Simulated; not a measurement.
# F6CaPb, r2SCAN: a self-consistent calculation at fixed positions

Program: an electronic-structure code (development build), plane waves with its own PAW datasets. The cell is strained, with displaced atoms. It was generated, and needn't be a real material.

## Input

Lengths are in Å, energies in eV and positions fractional. Keys for the starting density, mixing and convergence are left out.

```yaml
crystal:
  lattice:
    - [-0.030233, 4.426225, 4.408431]
    - [4.249603, 0.061599, 4.316599]
    - [4.230907, 4.315697, 0.080295]
  atoms:
    - { symbol: F, position: [0.73069, 0.239907, 0.248954] }
    - { symbol: F, position: [0.277154, 0.736876, 0.269855] }
    - { symbol: F, position: [0.256439, 0.796913, 0.730614] }
    - { symbol: F, position: [0.742515, 0.24741, 0.757638] }
    - { symbol: F, position: [0.245957, 0.240508, 0.790256] }
    - { symbol: F, position: [0.751342, 0.793201, 0.209287] }
    - { symbol: Ca, position: [0.541987, 0.51496, 0.466136] }
    - { symbol: Pb, position: [0.026041, 0.970246, 0.022532] }
kpoints:
  mp_grid: { grid: [4, 4, 4], shift: [0.5, 0.5, 0.0] }
magnetization:
  spin_polarized: false
scf:
  occupations: { method: fermi_dirac }
  lower_state_search: "off"
hamiltonian:
  pseudopotentials: { kind: paw }
  xc: r2scan
basis:
  ecutwfc: 500
```

## Result

- Free energy: -18605.7324 eV per cell, -2325.7165 eV per atom (its zero depends on the PAW datasets)
- Energy extrapolated to zero smearing: -18605.7324 eV per cell
- Valence electrons: 66
- k-points at the start of the run: 32
- Spin: not polarised

Electrons near each atom are the smooth valence density's integral over a sphere (radii in Å: F 0.96, Ca 1.40, Pb 1.40). The spheres may overlap, only waves up to 11 Å⁻¹ are summed, and the values aren't ionic charges.

| Atom | Electrons |
|---|---|
| F 1 | 6.72 |
| F 2 | 6.74 |
| F 3 | 6.73 |
| F 4 | 6.70 |
| F 5 | 6.68 |
| F 6 | 6.76 |
| Ca 7 | 8.78 |
| Pb 8 | 12.00 |

Long-wave Fourier components of the smooth valence density, as its integral over the cell times exp(-iG·r), in electrons:

| h k l | d, Å | Re | Im |
|---|---|---|---|
| 1 0 0 | 5.060 | 0.64 | 0.39 |
| 1 1 1 | 5.012 | 3.00 | 0.08 |
| 0 1 0 | 4.920 | 6.66 | 1.93 |
| 0 0 1 | 4.891 | 4.87 | -2.91 |
| 1 0 1 | 4.337 | 28.6 | 0.08 |
| 1 1 0 | 4.320 | 28.7 | -2.13 |
| 0 1 1 | 4.255 | 29.1 | 0.12 |
| 2 1 1 | 3.123 | 1.32 | -1.42 |
| 1 -1 0 | 3.055 | 1.63 | -2.83 |
| 1 0 -1 | 3.035 | 1.91 | -2.38 |
| 1 2 1 | 3.028 | 2.98 | 2.11 |
| 1 1 2 | 3.021 | 1.49 | -1.09 |
| 0 1 -1 | 3.002 | 1.96 | -1.64 |
| 2 0 1 | 2.648 | 0.33 | -2.06 |

This state isn't known to be the ground state.
